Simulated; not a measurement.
# Ge2Mg2Sc, PBE: a self-consistent calculation at fixed positions

Program: an electronic-structure code (development build), plane waves with its own PAW datasets. The cell is a known structure type with other elements put in, then strained and with its atoms displaced. It was generated, and needn't be a real material.

## Input

Lengths are in Å, energies in eV and positions fractional. Keys for the starting density, mixing and convergence are left out.

```yaml
crystal:
  lattice:
    - [2.092204, 3.665026, -0.043772]
    - [-2.058907, 3.645802, 0.008659]
    - [-0.085571, -0.033086, 6.692345]
  atoms:
    - { symbol: Ge, position: [0.31919, 0.339851, 0.268884] }
    - { symbol: Ge, position: [0.65732, 0.655903, 0.726104] }
    - { symbol: Mg, position: [0.351387, 0.33134, 0.633877] }
    - { symbol: Mg, position: [0.67385, 0.666553, 0.360754] }
    - { symbol: Sc, position: [0.007979, 0.992961, 0.998831] }
kpoints:
  mp_grid: { grid: [5, 5, 3], shift: [0.0, 0.0, 0.5] }
magnetization:
  spin_polarized: false
scf:
  occupations: { method: fermi_dirac }
  lower_state_search: "off"
hamiltonian:
  pseudopotentials: { kind: paw }
  xc: pbe
basis:
  ecutwfc: 420
```

## Result

- Free energy: -14573.9298 eV per cell, -2914.7860 eV per atom (its zero depends on the PAW datasets)
- Energy extrapolated to zero smearing: -14573.8915 eV per cell
- Valence electrons: 59
- k-points at the start of the run: 38
- Spin: not polarised

Electrons near each atom are the smooth valence density's integral over a sphere (radii in Å: Ge 1.40, Mg 1.40, Sc 1.40). The spheres may overlap, only waves up to 11 Å⁻¹ are summed, and the values aren't ionic charges.

| Atom | Electrons |
|---|---|
| Ge 1 | 13.21 |
| Ge 2 | 13.20 |
| Mg 3 | 9.39 |
| Mg 4 | 9.39 |
| Sc 5 | 9.32 |

Long-wave Fourier components of the smooth valence density, as its integral over the cell times exp(-iG·r), in electrons:

| h k l | d, Å | Re | Im |
|---|---|---|---|
| 0 0 1 | 6.691 | -5.81 | -0.19 |
| 1 1 0 | 3.655 | -10.1 | -0.39 |
| 1 0 0 | 3.623 | -11.4 | -0.50 |
| 0 1 0 | 3.595 | -12.1 | 0.11 |
| 0 0 2 | 3.345 | -15.2 | -0.60 |
| 1 0 -1 | 3.222 | 21.1 | 1.15 |
| 1 1 -1 | 3.221 | 4.39 | -2.56 |
| 1 1 1 | 3.195 | 20.3 | 2.27 |
| 0 1 1 | 3.190 | 5.62 | 0.23 |
| 1 0 1 | 3.151 | 4.84 | -2.62 |
| 0 1 -1 | 3.144 | 19.7 | 0.25 |
| 1 0 -2 | 2.491 | 21.1 | -1.51 |
| 1 1 -2 | 2.480 | 6.61 | 1.65 |
| 0 1 2 | 2.470 | 7.83 | 0.47 |

This state isn't known to be the ground state.
